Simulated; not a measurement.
# Y6Ni2O9, PBE: a self-consistent calculation at fixed positions

Program: an electronic-structure code (development build), plane waves with its own PAW datasets. The cell is a crystal's, with a point defect. It was generated, and needn't be a real material.

## Input

Lengths are in Å, energies in eV and positions fractional. Keys for the starting density, mixing and convergence are left out.

```yaml
crystal:
  lattice:
    - [0.013115, 5.719433, 0.024628]
    - [7.409511, 0.017117, -0.04115]
    - [1.88989, 2.839816, -5.456429]
  atoms:
    - { symbol: "Y", position: [0.976978, 0.005177, 0.995785] }
    - { symbol: "Y", position: [0.010259, 0.49431, 0.980858] }
    - { symbol: Ni, position: [0.508766, 0.239388, 0.979421], spin: 2.0 }
    - { symbol: Ni, position: [0.522764, 0.752961, 0.992325], spin: 2.0 }
    - { symbol: "Y", position: [0.685019, 0.10761, 0.601831] }
    - { symbol: "Y", position: [0.721062, 0.611844, 0.589335] }
    - { symbol: "Y", position: [0.287636, 0.411074, 0.39218] }
    - { symbol: "Y", position: [0.286619, 0.907062, 0.417953] }
    - { symbol: O, position: [0.146944, 0.173658, 0.303787] }
    - { symbol: O, position: [0.105753, 0.650906, 0.303939] }
    - { symbol: O, position: [0.599552, 0.175519, 0.274701] }
    - { symbol: O, position: [0.890071, 0.320036, 0.726486] }
    - { symbol: O, position: [0.896937, 0.830043, 0.707092] }
    - { symbol: O, position: [0.407975, 0.32149, 0.718904] }
    - { symbol: O, position: [0.399971, 0.821298, 0.726298] }
    - { symbol: O, position: [0.509072, 0.996356, 0.990762] }
    - { symbol: O, position: [0.475065, 0.502222, 0.006976] }
kpoints:
  mp_grid: { grid: [4, 3, 4], shift: [0.5, 0.0, 0.0] }
magnetization:
  spin_polarized: true
scf:
  occupations: { method: fermi_dirac }
hamiltonian:
  pseudopotentials: { kind: paw }
  xc: pbe
basis:
  ecutwfc: 420
```

## Result

- Free energy: -39895.2464 eV per cell, -2346.7792 eV per atom (its zero depends on the PAW datasets)
- Energy extrapolated to zero smearing: -39895.1619 eV per cell
- Valence electrons: 156
- k-points at the start of the run: 24
- Spin: collinear
- Total spin moment of the cell: about -1.0 μB

Electrons near each atom are the smooth valence density's integral over a sphere (radii in Å: Y 1.40, Ni 1.38, O 0.95). The spheres may overlap, only waves up to 11 Å⁻¹ are summed, and the values aren't ionic charges. The spin moments are the program's own, from other spheres that don't overlap.

| Atom | Electrons | Spin moment, μB |
|---|---|---|
| Y 1 | 8.71 | -0.19 |
| Y 2 | 8.68 | -0.19 |
| Ni 3 | 18.58 | 1.26 |
| Ni 4 | 18.47 | -0.97 |
| Y 5 | 9.16 | -0.01 |
| Y 6 | 9.09 | -0.04 |
| Y 7 | 9.28 | -0.01 |
| Y 8 | 9.20 | -0.03 |
| O 9 | 5.70 | 0.05 |
| O 10 | 5.71 | -0.07 |
| O 11 | 5.66 | 0.04 |
| O 12 | 5.68 | 0.07 |
| O 13 | 5.71 | -0.07 |
| O 14 | 5.68 | 0.05 |
| O 15 | 5.67 | -0.05 |
| O 16 | 5.89 | 0.02 |
| O 17 | 5.81 | 0.01 |

Long-wave Fourier components of the smooth valence density, as its integral over the cell times exp(-iG·r), in electrons:

| h k l | d, Å | Re | Im |
|---|---|---|---|
| 0 1 0 | 6.992 | 3.63 | -5.62 |
| 0 0 1 | 5.458 | 23.5 | 9.94 |
| 0 1 1 | 5.221 | -3.26 | -0.63 |
| 1 0 0 | 5.084 | -32.7 | -0.97 |
| 1 0 1 | 5.048 | -44.3 | -0.21 |
| 1 1 1 | 4.443 | 3.49 | 0.51 |
| 1 -1 0 | 4.436 | -5.59 | -0.81 |
| 1 1 0 | 3.850 | -4.53 | 8.40 |
| 1 -1 1 | 3.814 | 0.21 | 6.89 |
| 0 1 -1 | 3.743 | 4.03 | -0.08 |
| 0 2 1 | 3.520 | -23.0 | -7.79 |
| 0 2 0 | 3.496 | -18.6 | 0.79 |
| 1 -1 -1 | 3.161 | 1.32 | 3.54 |
| 1 1 2 | 3.146 | -4.85 | -7.01 |

This state isn't known to be the ground state.
